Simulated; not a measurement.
# InNaS2Si2Pb6, a composed functional: a self-consistent calculation at fixed positions

Program: an electronic-structure code (development build), plane waves with its own PAW datasets. The cell is a stack of two films. It was generated, and needn't be a real material.

## Input

Lengths are in Å, energies in eV and positions fractional. Keys for the starting density, mixing and convergence are left out.

```yaml
crystal:
  lattice:
    - [4.29514, -0.080851, -0.025676]
    - [-0.829332, -6.761075, 0.002184]
    - [-0.064211, 0.005623, 11.135374]
  atoms:
    - { symbol: In, position: [0.538463, 0.57555, 0.185854] }
    - { symbol: Na, position: [0.797835, 0.109388, 0.035126] }
    - { symbol: S, position: [0.886299, 0.336169, 0.234941] }
    - { symbol: S, position: [0.172971, 0.841139, 0.10592] }
    - { symbol: Si, position: [0.744134, 0.681673, 0.360366] }
    - { symbol: Si, position: [0.73799, 0.172166, 0.72269] }
    - { symbol: Pb, position: [0.692875, 0.190946, 0.363056] }
    - { symbol: Pb, position: [0.752921, 0.657478, 0.701895] }
    - { symbol: Pb, position: [0.230503, 0.420188, 0.536052] }
    - { symbol: Pb, position: [0.281207, 0.949446, 0.879444] }
    - { symbol: Pb, position: [0.222329, 0.910969, 0.527025] }
    - { symbol: Pb, position: [0.231441, 0.44396, 0.897545] }
kpoints:
  mp_grid: { grid: [4, 3, 2], shift: [0.0, 0.5, 0.5] }
magnetization:
  spin_polarized: false
scf:
  occupations: { method: fermi_dirac }
  lower_state_search: "off"
hamiltonian:
  pseudopotentials: { kind: paw }
  xc: { exchange: { rpw86: 0.39, pbe: 0.61 }, correlation: pbe }
basis:
  ecutwfc: 420
```

## Result

- Free energy: -81829.0902 eV per cell, -6819.0908 eV per atom (its zero depends on the PAW datasets)
- Energy extrapolated to zero smearing: -81828.9889 eV per cell
- Valence electrons: 126
- k-points at the start of the run: 12
- Spin: not polarised

Electrons near each atom are the smooth valence density's integral over a sphere (radii in Å: In 1.40, Na 1.40, S 1.32, Si 1.40, Pb 1.40). The spheres may overlap, only waves up to 11 Å⁻¹ are summed, and the values aren't ionic charges.

| Atom | Electrons |
|---|---|
| In 1 | 11.70 |
| Na 2 | 8.37 |
| S 3 | 6.21 |
| S 4 | 5.24 |
| Si 5 | 3.20 |
| Si 6 | 2.82 |
| Pb 7 | 12.69 |
| Pb 8 | 11.99 |
| Pb 9 | 11.98 |
| Pb 10 | 12.03 |
| Pb 11 | 11.94 |
| Pb 12 | 11.93 |

Long-wave Fourier components of the smooth valence density, as its integral over the cell times exp(-iG·r), in electrons:

| h k l | d, Å | Re | Im |
|---|---|---|---|
| 0 0 1 | 11.135 | -2.94 | 3.26 |
| 0 1 0 | 6.776 | -5.89 | -0.86 |
| 0 1 -1 | 5.790 | 14.1 | -0.28 |
| 0 1 1 | 5.786 | -7.43 | 3.35 |
| 0 0 2 | 5.567 | 6.79 | 3.28 |
| 0 1 -2 | 4.303 | -0.13 | -16.2 |
| 0 1 2 | 4.300 | 30.0 | 1.53 |
| 1 0 0 | 4.273 | -3.56 | -7.33 |
| 1 0 -1 | 4.005 | -17.6 | -7.26 |
| 1 0 1 | 3.974 | 16.2 | 5.51 |
| 1 -1 0 | 3.795 | -3.15 | 2.59 |
| 0 0 3 | 3.712 | -12.0 | 11.5 |
| 1 -1 -1 | 3.603 | -5.33 | 1.39 |
| 1 -1 1 | 3.581 | 6.41 | 14.5 |

This state isn't known to be the ground state.
